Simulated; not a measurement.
# Ag2Si2Ho2, PBE: a self-consistent calculation at fixed positions

Program: an electronic-structure code (development build), plane waves with its own PAW datasets. The cell is a known structure type with other elements put in, then strained and with its atoms displaced. It was generated, and needn't be a real material.

## Input

Lengths are in Å, energies in eV and positions fractional. Keys for the starting density, mixing and convergence are left out.

```yaml
crystal:
  lattice:
    - [4.412181, -0.000138, 0.002282]
    - [-2.20621, 3.820216, -0.003327]
    - [0.004058, -0.004487, 7.848771]
  atoms:
    - { symbol: Ag, position: [0.337162, 0.641208, 0.232607] }
    - { symbol: Ag, position: [0.651814, 0.307934, 0.742797] }
    - { symbol: Si, position: [0.313534, 0.699867, 0.752267] }
    - { symbol: Si, position: [0.667412, 0.321861, 0.246511] }
    - { symbol: Ho, position: [0.99725, 0.980665, 0.997871] }
    - { symbol: Ho, position: [0.990379, 0.991412, 0.489825] }
kpoints:
  mp_grid: { grid: [5, 5, 3], shift: [0.0, 0.0, 0.5] }
magnetization:
  spin_polarized: false
scf:
  occupations: { method: fermi_dirac }
  lower_state_search: "off"
hamiltonian:
  pseudopotentials: { kind: paw }
  xc: pbe
basis:
  ecutwfc: 420
```

## Result

- Free energy: -39089.2809 eV per cell, -6514.8802 eV per atom (its zero depends on the PAW datasets)
- Energy extrapolated to zero smearing: -39088.5715 eV per cell
- Valence electrons: 88
- k-points at the start of the run: 38
- Spin: not polarised

Electrons near each atom are the smooth valence density's integral over a sphere (radii in Å: Ag 1.40, Si 1.40, Ho 1.40). The spheres may overlap, only waves up to 11 Å⁻¹ are summed, and the values aren't ionic charges.

| Atom | Electrons |
|---|---|
| Ag 1 | 18.25 |
| Ag 2 | 18.27 |
| Si 3 | 3.36 |
| Si 4 | 3.32 |
| Ho 5 | 18.88 |
| Ho 6 | 18.85 |

Long-wave Fourier components of the smooth valence density, as the integral over the cell of the density times exp(-iG·r), in electrons:

| h k l | d, Å | Re | Im |
|---|---|---|---|
| 0 0 1 | 7.849 | 1.30 | -0.89 |
| 0 0 2 | 3.924 | -1.49 | -2.12 |
| 1 -1 0 | 3.821 | 15.6 | -0.23 |
| 1 0 0 | 3.821 | 13.5 | 0.55 |
| 0 1 0 | 3.820 | 15.3 | 0.51 |
| 1 -1 1 | 3.438 | 21.9 | -3.86 |
| 0 1 -1 | 3.436 | -21.5 | -0.48 |
| 1 0 1 | 3.436 | -20.5 | -3.84 |
| 1 0 -1 | 3.435 | 19.7 | -1.02 |
| 1 -1 -1 | 3.433 | -22.4 | 4.45 |
| 0 1 1 | 3.433 | 19.9 | 5.97 |
| 1 -1 2 | 2.740 | 38.1 | 1.18 |
| 0 1 -2 | 2.739 | 36.3 | 0.28 |
| 1 0 2 | 2.738 | 37.3 | 5.17 |

This state isn't known to be the ground state. Spin polarisation was switched off, and a magnetic state may lie much lower.
